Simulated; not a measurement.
# Lu2Al3Si2, a composed functional: a self-consistent calculation at fixed positions

Program: an electronic-structure code (development build), plane waves with its own PAW datasets. The cell is a known structure type with other elements put in, at an estimated volume. It was generated, and needn't be a real material.

## Input

Lengths are in Å, energies in eV and positions fractional. Keys for the starting density, mixing and convergence are left out.

```yaml
crystal:
  lattice:
    - [0.0, 4.036819, 0.0]
    - [5.111797, -2.01841, 0.0]
    - [1.303828, 0.0, -6.489652]
  atoms:
    - { symbol: Lu, position: [0.6202, 0.2404, 0.677] }
    - { symbol: Lu, position: [0.3798, 0.7596, 0.323] }
    - { symbol: Al, position: [0.3058, 0.6116, 0.8658] }
    - { symbol: Al, position: [0.6942, 0.3884, 0.1342] }
    - { symbol: Al, position: [0.0, 0.0, 0.0] }
    - { symbol: Si, position: [0.0931, 0.1862, 0.3597] }
    - { symbol: Si, position: [0.9069, 0.8138, 0.6403] }
kpoints:
  mp_grid: { grid: [5, 4, 3], shift: [0.0, 0.0, 0.5] }
magnetization:
  spin_polarized: false
scf:
  occupations: { method: fermi_dirac }
  lower_state_search: "off"
hamiltonian:
  pseudopotentials: { kind: paw }
  xc:
    exchange: { pbe: { weight: 1.0, kappa: 0.524, mu: 0.2418 } }
    correlation: lda
basis:
  ecutwfc: 420
```

## Result

- Free energy: -32616.9571 eV per cell, -4659.5653 eV per atom (its zero depends on the PAW datasets)
- Energy extrapolated to zero smearing: -32616.9239 eV per cell
- Valence electrons: 67
- k-points at the start of the run: 31
- Spin: not polarised

Electrons near each atom are the smooth valence density's integral over a sphere (radii in Å: Lu 1.40, Al 1.40, Si 1.40). The spheres may overlap, only waves up to 11 Å⁻¹ are summed, and the values aren't ionic charges.

| Atom | Electrons |
|---|---|
| Lu 1 | 22.96 |
| Lu 2 | 22.96 |
| Al 3 | 2.13 |
| Al 4 | 2.13 |
| Al 5 | 2.08 |
| Si 6 | 3.56 |
| Si 7 | 3.56 |

Long-wave Fourier components of the smooth valence density, as the integral over the cell of the density times exp(-iG·r), in electrons:

| h k l | d, Å | Re | Im |
|---|---|---|---|
| 0 0 1 | 6.490 | -19.0 | 0.00 |
| 0 1 0 | 5.012 | 3.67 | 0.00 |
| 0 1 1 | 4.409 | 29.9 | 0.00 |
| 1 -1 0 | 3.744 | -24.6 | 0.00 |
| 1 0 0 | 3.744 | -24.6 | 0.00 |
| 0 1 -1 | 3.635 | -32.5 | 0.00 |
| 1 0 1 | 3.352 | -12.0 | 0.00 |
| 1 -1 -1 | 3.352 | -12.0 | 0.00 |
| 0 0 2 | 3.245 | -21.8 | 0.00 |
| 1 -1 1 | 3.145 | 32.2 | 0.00 |
| 1 0 -1 | 3.145 | 32.2 | 0.00 |
| 0 1 2 | 3.007 | -26.6 | 0.00 |
| 1 1 0 | 2.574 | 20.2 | 0.00 |
| 1 -2 0 | 2.574 | 20.2 | 0.00 |

This state isn't known to be the ground state.
